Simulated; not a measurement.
# Bi4C10Ge2, a composed functional: a self-consistent calculation at fixed positions

Program: an electronic-structure code (development build), plane waves with its own PAW datasets. The cell is a known structure type with other elements put in, at an estimated volume, with no exact symmetry. It was generated, and needn't be a real material.

## Input

Lengths are in Å, energies in eV and positions fractional. Keys for the starting density, mixing and convergence are left out.

```yaml
crystal:
  lattice:
    - [-0.04675657, 5.59310061, 0.07323441]
    - [7.95170879, -2.86322935, -0.14422986]
    - [0.07385253, -0.0716742, -5.2467005]
  atoms:
    - { symbol: Bi, position: [0.390782, 0.327284, 0.746193] }
    - { symbol: Bi, position: [0.604174, 0.66586, 0.251396] }
    - { symbol: Bi, position: [0.062407, 0.660399, 0.747244] }
    - { symbol: Bi, position: [0.938032, 0.3312, 0.254624] }
    - { symbol: C, position: [0.570941, 0.000851, 0.457917] }
    - { symbol: C, position: [0.425606, 0.999432, 0.973026] }
    - { symbol: C, position: [0.267333, 0.188689, 0.327021] }
    - { symbol: C, position: [0.734337, 0.809004, 0.824041] }
    - { symbol: C, position: [0.066958, 0.805325, 0.332066] }
    - { symbol: C, position: [0.946029, 0.199016, 0.827937] }
    - { symbol: Ge, position: [0.682398, 0.000573, 0.789136] }
    - { symbol: Ge, position: [0.306205, 0.992221, 0.294083] }
    - { symbol: C, position: [0.732579, 0.509314, 0.534191] }
    - { symbol: C, position: [0.269389, 0.501346, 0.034686] }
    - { symbol: C, position: [0.235663, 0.496004, 0.5174] }
    - { symbol: C, position: [0.774027, 0.511084, 0.027554] }
kpoints:
  mp_grid: { grid: [4, 3, 4], shift: [0.0, 0.0, 0.0] }
magnetization:
  spin_polarized: false
scf:
  occupations: { method: fermi_dirac, width: 0.1034 }
  lower_state_search: "off"
hamiltonian:
  pseudopotentials: { kind: paw }
  xc:
    exchange: { pbe: { weight: 1.0, kappa: 1.278, mu: 0.1673 } }
    correlation: pbesol
basis:
  ecutwfc: 420
```

## Result

- Free energy: -60322.9510 eV per cell, -3770.1844 eV per atom (its zero depends on the PAW datasets)
- Energy extrapolated to zero smearing: -60322.7602 eV per cell
- Valence electrons: 128
- k-points at the start of the run: 26
- Spin: not polarised

Electrons near each atom are the smooth valence density's integral over a sphere (radii in Å: Bi 1.40, C 1.06, Ge 1.40). The spheres may overlap, only waves up to 11 Å⁻¹ are summed, and the values aren't ionic charges.

| Atom | Electrons |
|---|---|
| Bi 1 | 12.96 |
| Bi 2 | 13.02 |
| Bi 3 | 13.01 |
| Bi 4 | 12.96 |
| C 5 | 3.94 |
| C 6 | 3.83 |
| C 7 | 3.60 |
| C 8 | 3.60 |
| C 9 | 3.72 |
| C 10 | 3.55 |
| Ge 11 | 14.79 |
| Ge 12 | 15.18 |
| C 13 | 3.63 |
| C 14 | 3.57 |
| C 15 | 3.60 |
| C 16 | 3.56 |

Long-wave Fourier components of the smooth valence density, as its integral over the cell times exp(-iG·r), in electrons:

| h k l | d, Å | Re | Im |
|---|---|---|---|
| 0 1 0 | 7.925 | -2.77 | 0.35 |
| 1 -1 0 | 5.300 | -6.78 | 0.15 |
| 1 0 0 | 5.246 | -6.28 | -0.98 |
| 0 0 1 | 5.244 | -1.41 | -0.38 |
| 0 1 1 | 4.429 | 0.97 | -0.10 |
| 0 1 -1 | 4.319 | -0.82 | 0.23 |
| 0 2 0 | 3.963 | 10.5 | -0.55 |
| 1 -2 0 | 3.872 | -20.9 | 0.13 |
| 1 1 0 | 3.809 | -21.0 | -0.84 |
| 1 -1 -1 | 3.793 | 6.40 | 6.61 |
| 1 0 -1 | 3.738 | 6.52 | 6.55 |
| 1 0 1 | 3.680 | -6.79 | 6.06 |
| 1 -1 1 | 3.665 | -6.51 | 6.19 |
| 0 2 1 | 3.204 | 1.18 | -0.83 |

This state isn't known to be the ground state.
